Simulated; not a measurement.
# Ba2YbReO6, a composed functional: a self-consistent calculation at fixed positions

Program: an electronic-structure code (development build), plane waves with its own PAW datasets. The cell is a slab in vacuum. It was generated, and needn't be a real material.

## Input

Lengths are in Å, energies in eV and positions fractional. Keys for the starting density, mixing and convergence are left out.

```yaml
crystal:
  lattice:
    - [5.91894, 0.0, 0.0]
    - [-2.984275, -5.127293, 0.0]
    - [0.0, 0.0, 14.000214]
  atoms:
    - { symbol: Ba, position: [0.631501, 0.390479, 0.131558] }
    - { symbol: Ba, position: [0.975501, 0.062019, 0.29807] }
    - { symbol: Yb, position: [0.286298, 0.712881, 0.215578] }
    - { symbol: Re, position: [0.94495, 0.03006, 0.043911] }
    - { symbol: O, position: [0.133773, 0.385903, 0.125864] }
    - { symbol: O, position: [0.954395, 0.546731, 0.296579] }
    - { symbol: O, position: [0.461773, 0.059492, 0.305434] }
    - { symbol: O, position: [0.633028, 0.892332, 0.129706] }
    - { symbol: O, position: [0.120671, 0.87774, 0.130676] }
    - { symbol: O, position: [0.446159, 0.539218, 0.304801] }
kpoints:
  mp_grid: { grid: [4, 4, 1], shift: [0.0, 0.5, 0.0] }
magnetization:
  spin_polarized: false
scf:
  occupations: { method: fermi_dirac }
  lower_state_search: standard
hamiltonian:
  pseudopotentials: { kind: paw }
  xc: { exchange: r2scan, correlation: pbe }
basis:
  ecutwfc: 500
```

## Result

- Free energy: -40018.7678 eV per cell, -4001.8768 eV per atom (its zero depends on the PAW datasets)
- Energy extrapolated to zero smearing: -40018.5006 eV per cell
- Valence electrons: 95
- k-points at the start of the run: 8
- Spin: not polarised

Electrons near each atom are the smooth valence density's integral over a sphere (radii in Å: Ba 1.40, Yb 1.40, Re 1.40, O 0.95). The spheres may overlap, only waves up to 11 Å⁻¹ are summed, and the values aren't ionic charges.

| Atom | Electrons |
|---|---|
| Ba 1 | 7.33 |
| Ba 2 | 7.32 |
| Yb 3 | 22.63 |
| Re 4 | 13.37 |
| O 5 | 5.63 |
| O 6 | 5.55 |
| O 7 | 5.48 |
| O 8 | 5.67 |
| O 9 | 5.67 |
| O 10 | 5.50 |

Long-wave Fourier components of the smooth valence density, as the integral over the cell of the density times exp(-iG·r), in electrons:

| h k l | d, Å | Re | Im |
|---|---|---|---|
| 0 0 1 | 14.000 | 28.9 | -72.6 |
| 0 0 2 | 7.000 | -30.7 | -26.0 |
| 1 -1 0 | 5.137 | -7.06 | 14.3 |
| 0 1 0 | 5.127 | 6.29 | 15.8 |
| 1 0 0 | 5.115 | 7.12 | -15.7 |
| 1 -1 1 | 4.823 | 15.2 | 21.5 |
| 1 -1 -1 | 4.823 | -4.00 | -6.64 |
| 0 1 1 | 4.815 | 26.2 | 4.32 |
| 0 1 -1 | 4.815 | -7.58 | 0.57 |
| 1 0 1 | 4.805 | -8.17 | 1.08 |
| 1 0 -1 | 4.805 | 27.8 | -0.62 |
| 0 0 3 | 4.667 | -3.17 | 5.85 |
| 1 -1 2 | 4.141 | 29.3 | 0.03 |
| 1 -1 -2 | 4.141 | 16.4 | -4.83 |

This state isn't known to be the ground state.
